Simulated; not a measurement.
# Sn2Ca4, a composed functional: a self-consistent calculation at fixed positions

Program: an electronic-structure code (development build), plane waves with its own PAW datasets. The cell is a known structure type with other elements put in, at an estimated volume. It was generated, and needn't be a real material.

## Input

Lengths are in Å, energies in eV and positions fractional. Keys for the starting density, mixing and convergence are left out.

```yaml
crystal:
  lattice:
    - [2.814551, 4.874943, 0.0]
    - [-2.814551, 4.874943, 0.0]
    - [0.0, 0.0, 7.329996]
  atoms:
    - { symbol: Sn, position: [0.3333, 0.3334, 0.276] }
    - { symbol: Sn, position: [0.6666, 0.6667, 0.776] }
    - { symbol: Ca, position: [0.0, 0.0, 0.028] }
    - { symbol: Ca, position: [0.0, 0.0, 0.528] }
    - { symbol: Ca, position: [0.3333, 0.3334, 0.796] }
    - { symbol: Ca, position: [0.6666, 0.6667, 0.296] }
kpoints:
  mp_grid: { grid: [2, 2, 2], shift: [0, 0, 0] }
magnetization:
  spin_polarized: false
scf:
  occupations: { method: fermi_dirac }
hamiltonian:
  pseudopotentials: { kind: paw }
  xc: { exchange: pbesol, correlation: pbesol, exx: { coeff: 0.311 } }
basis:
  ecutwfc: 420
```

## Result

The hybrid ran on the mesh above. Its free energy and density were then corrected to a 4×4×3 mesh, by adding the change that a PBEsol run showed between the two meshes.

- Free energy: -19177.0714 eV per cell, -3196.1786 eV per atom (its zero depends on the PAW datasets)
- Valence electrons: 68
- k-points at the start of the run: 6
- Spin: not polarised

Electrons near each atom are the smooth valence density's integral over a sphere (radii in Å: Sn 1.40, Ca 1.40). The spheres may overlap, only waves up to 11 Å⁻¹ are summed, and the values aren't ionic charges.

| Atom | Electrons |
|---|---|
| Sn 1 | 12.23 |
| Sn 2 | 12.23 |
| Ca 3 | 8.29 |
| Ca 4 | 8.29 |
| Ca 5 | 8.34 |
| Ca 6 | 8.34 |

Long-wave Fourier components of the smooth valence density, as its integral over the cell times exp(-iG·r), in electrons:

| h k l | d, Å | Re | Im |
|---|---|---|---|
| 0 1 0 | 4.875 | -3.77 | 0.01 |
| 1 0 0 | 4.875 | -3.77 | -0.01 |
| 1 1 0 | 4.875 | -3.78 | 0.00 |
| 0 1 1 | 4.059 | -6.12 | -0.49 |
| 0 1 -1 | 4.059 | 6.12 | -0.50 |
| 1 0 1 | 4.059 | -6.12 | -0.50 |
| 1 0 -1 | 4.059 | 6.12 | -0.49 |
| 1 1 1 | 4.059 | 6.22 | 0.48 |
| 1 1 -1 | 4.059 | -6.22 | 0.48 |
| 0 0 2 | 3.665 | -16.9 | 8.75 |
| 0 1 2 | 2.929 | 22.2 | -9.26 |
| 0 1 -2 | 2.929 | 22.2 | 9.25 |
| 1 0 2 | 2.929 | 22.2 | -9.25 |
| 1 0 -2 | 2.929 | 22.2 | 9.26 |

This state isn't known to be the ground state.
